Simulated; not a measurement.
# Co3Lu, r2SCAN +U with spin-orbit coupling: a self-consistent calculation at fixed positions

Program: an electronic-structure code (development build), plane waves with its own PAW datasets. The cell is a known structure type with other elements put in, at an estimated volume. It was generated, and needn't be a real material.

## Input

Lengths are in Å, energies in eV and positions fractional. Keys for the starting density, mixing and convergence are left out.

```yaml
crystal:
  lattice:
    - [3.750349, 0.0, 0.0]
    - [0.0, 3.750349, 0.0]
    - [0.0, 0.0, 3.750349]
  atoms:
    - { symbol: Co, position: [0.0, 0.5, 0.5] }
    - { symbol: Co, position: [0.5, 0.0, 0.5] }
    - { symbol: Co, position: [0.5, 0.5, 0.0] }
    - { symbol: Lu, position: [0.0, 0.0, 0.0] }
kpoints:
  mp_grid: { grid: [5, 5, 5], shift: [0.0, 0.0, 0.0] }
magnetization:
  noncollinear: true
  spin_orbit: true
scf:
  occupations: { method: gaussian, width: 0.1356 }
hamiltonian:
  pseudopotentials: { kind: paw_fr }
  xc: r2scan
  hubbard:
    projectors: all-electron-ortho-atomic
    sites: [{ species: Lu, l: f, u_eff: 4.33 }]
basis:
  ecutwfc: 500
```

## Result

- Free energy: -30107.8909 eV per cell, -7526.9727 eV per atom (its zero depends on the PAW datasets)
- Energy extrapolated to zero smearing: -30107.8491 eV per cell
- Valence electrons: 76
- k-points at the start of the run: 10
- Spin: spinor wavefunctions, with every site's spin moment under 0.01 μB

Electrons near each atom are the smooth valence density's integral over a sphere (radii in Å: Co 1.39, Lu 1.40). The spheres may overlap, only waves up to 11 Å⁻¹ are summed, and the values aren't ionic charges.

| Atom | Electrons |
|---|---|
| Co 1 | 16.88 |
| Co 2 | 16.88 |
| Co 3 | 16.88 |
| Lu 4 | 23.48 |

Eigenvalues of the Hubbard occupation matrices (spin and orbital together):

- Lu 4 4f: 1.00 1.00 1.00 1.00 1.00 1.00 1.00 1.00 1.00 1.00 1.00 1.00 1.00 1.00

Long-wave Fourier components of the smooth valence density, as the integral over the cell of the density times exp(-iG·r), in electrons:

| h k l | d, Å | Re | Im |
|---|---|---|---|
| 0 0 1 | 3.750 | 5.43 | 0.00 |
| 0 1 0 | 3.750 | 5.43 | 0.00 |
| 1 0 0 | 3.750 | 5.43 | 0.00 |
| 0 1 1 | 2.652 | 4.17 | 0.00 |
| 0 1 -1 | 2.652 | 4.17 | 0.00 |
| 1 0 1 | 2.652 | 4.17 | 0.00 |
| 1 0 -1 | 2.652 | 4.17 | 0.00 |
| 1 1 0 | 2.652 | 4.17 | 0.00 |
| 1 -1 0 | 2.652 | 4.17 | 0.00 |
| 1 1 1 | 2.165 | 44.1 | 0.00 |
| 1 1 -1 | 2.165 | 44.1 | 0.00 |
| 1 -1 1 | 2.165 | 44.1 | 0.00 |
| 1 -1 -1 | 2.165 | 44.1 | 0.00 |
| 0 0 2 | 1.875 | 38.8 | 0.00 |

A later search on this cell and these settings reached a lower state, so the state above isn't the ground state.
